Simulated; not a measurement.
# SbAg3, PBE0: a self-consistent calculation at fixed positions

Program: an electronic-structure code (development build), plane waves with its own PAW datasets. The cell is strained, with displaced atoms. It was generated, and needn't be a real material.

## Input

Lengths are in Å, energies in eV and positions fractional. Keys for the starting density, mixing and convergence are left out.

```yaml
crystal:
  lattice:
    - [4.781641, 0.005713, 0.025428]
    - [0.003536, 2.958326, 0.015177]
    - [0.027552, 0.026569, 5.16646]
  atoms:
    - { symbol: Sb, position: [0.990347, 0.961183, 0.963814] }
    - { symbol: Ag, position: [0.523888, 0.462325, 0.215406] }
    - { symbol: Ag, position: [0.015347, 0.52329, 0.521644] }
    - { symbol: Ag, position: [0.523652, 0.995166, 0.674376] }
kpoints:
  mp_grid: { grid: [3, 4, 2], shift: [0, 0, 0] }
magnetization:
  spin_polarized: false
scf:
  occupations: { method: fermi_dirac }
hamiltonian:
  pseudopotentials: { kind: paw }
  xc: pbe0
basis:
  ecutwfc: 420
```

## Result

The hybrid ran on the mesh above. Its free energy and density were then corrected to a 4×6×4 mesh, by adding the change that a PBE run showed between the two meshes.

- Free energy: -29266.6095 eV per cell, -7316.6524 eV per atom (its zero depends on the PAW datasets)
- Valence electrons: 72
- k-points at the start of the run: 14
- Spin: not polarised

Electrons near each atom are the smooth valence density's integral over a sphere (radii in Å: Sb 1.40, Ag 1.40). The spheres may overlap, only waves up to 11 Å⁻¹ are summed, and the values aren't ionic charges.

| Atom | Electrons |
|---|---|
| Sb 1 | 13.18 |
| Ag 2 | 18.12 |
| Ag 3 | 18.21 |
| Ag 4 | 18.19 |

Long-wave Fourier components of the smooth valence density, as its integral over the cell times exp(-iG·r), in electrons:

| h k l | d, Å | Re | Im |
|---|---|---|---|
| 0 0 1 | 5.166 | -8.35 | 3.53 |
| 1 0 0 | 4.781 | -3.99 | 3.93 |
| 1 0 1 | 3.528 | -0.48 | 6.78 |
| 1 0 -1 | 3.491 | -0.98 | -3.91 |
| 0 1 0 | 2.958 | -3.56 | 1.38 |
| 0 0 2 | 2.583 | 1.05 | -13.4 |
| 0 1 1 | 2.579 | 7.30 | 20.1 |
| 0 1 -1 | 2.556 | 14.2 | -21.0 |
| 1 1 0 | 2.518 | -3.33 | 7.12 |
| 1 -1 0 | 2.513 | -4.08 | -4.10 |
| 2 0 0 | 2.391 | 37.0 | -7.26 |
| 1 0 2 | 2.283 | 31.4 | 9.59 |
| 1 1 1 | 2.276 | 21.3 | -18.8 |
| 1 -1 -1 | 2.263 | 27.3 | 14.9 |

This state isn't known to be the ground state.
